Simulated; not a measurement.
# Ru2Sb2Nd, PBE: a self-consistent calculation at fixed positions

Program: an electronic-structure code (development build), plane waves with its own PAW datasets. The cell is a known structure type with other elements put in, then strained and with its atoms displaced. It was generated, and needn't be a real material.

## Input

Lengths are in Å, energies in eV and positions fractional. Keys for the starting density, mixing and convergence are left out.

```yaml
crystal:
  lattice:
    - [0.00293, 4.449265, -0.022185]
    - [4.447404, 0.00293, -0.001228]
    - [2.226595, 2.251893, -5.207502]
  atoms:
    - { symbol: Ru, position: [0.776858, 0.23527, 0.457437] }
    - { symbol: Ru, position: [0.247788, 0.746606, 0.513163] }
    - { symbol: Sb, position: [0.338548, 0.388075, 0.24885] }
    - { symbol: Sb, position: [0.642319, 0.611337, 0.73399] }
    - { symbol: Nd, position: [0.988202, 0.061986, 0.992959] }
kpoints:
  mp_grid: { grid: [5, 5, 4], shift: [0.5, 0.5, 0.0] }
magnetization:
  spin_polarized: false
scf:
  occupations: { method: fermi_dirac }
  lower_state_search: "off"
hamiltonian:
  pseudopotentials: { kind: paw }
  xc: pbe
basis:
  ecutwfc: 420
```

## Result

- Free energy: -32056.8465 eV per cell, -6411.3693 eV per atom (its zero depends on the PAW datasets)
- Energy extrapolated to zero smearing: -32056.5277 eV per cell
- Valence electrons: 76
- k-points at the start of the run: 51
- Spin: not polarised

Electrons near each atom are the smooth valence density's integral over a sphere (radii in Å: Ru 1.40, Sb 1.40, Nd 1.40). The spheres may overlap, only waves up to 11 Å⁻¹ are summed, and the values aren't ionic charges.

| Atom | Electrons |
|---|---|
| Ru 1 | 15.42 |
| Ru 2 | 15.34 |
| Sb 3 | 13.63 |
| Sb 4 | 13.55 |
| Nd 5 | 11.54 |

Long-wave Fourier components of the smooth valence density, as its integral over the cell times exp(-iG·r), in electrons:

| h k l | d, Å | Re | Im |
|---|---|---|---|
| 0 0 1 | 5.196 | -17.0 | -2.04 |
| 1 0 1 | 4.105 | -6.23 | -0.88 |
| 0 1 1 | 4.090 | -9.96 | -4.58 |
| 0 1 0 | 4.088 | -7.62 | -3.42 |
| 1 0 0 | 4.075 | -1.47 | -0.26 |
| 1 1 1 | 3.147 | 4.84 | -1.19 |
| 1 -1 0 | 3.143 | 4.03 | 6.89 |
| 1 0 2 | 2.746 | 11.7 | 2.25 |
| 0 1 2 | 2.733 | 25.3 | 1.35 |
| 0 1 -1 | 2.732 | 18.8 | -3.08 |
| 1 0 -1 | 2.720 | 14.8 | 1.06 |
| 1 1 2 | 2.701 | 21.8 | 1.44 |
| 1 -1 1 | 2.697 | 25.6 | 2.34 |
| 1 1 0 | 2.683 | 21.2 | -2.20 |

This state isn't known to be the ground state.
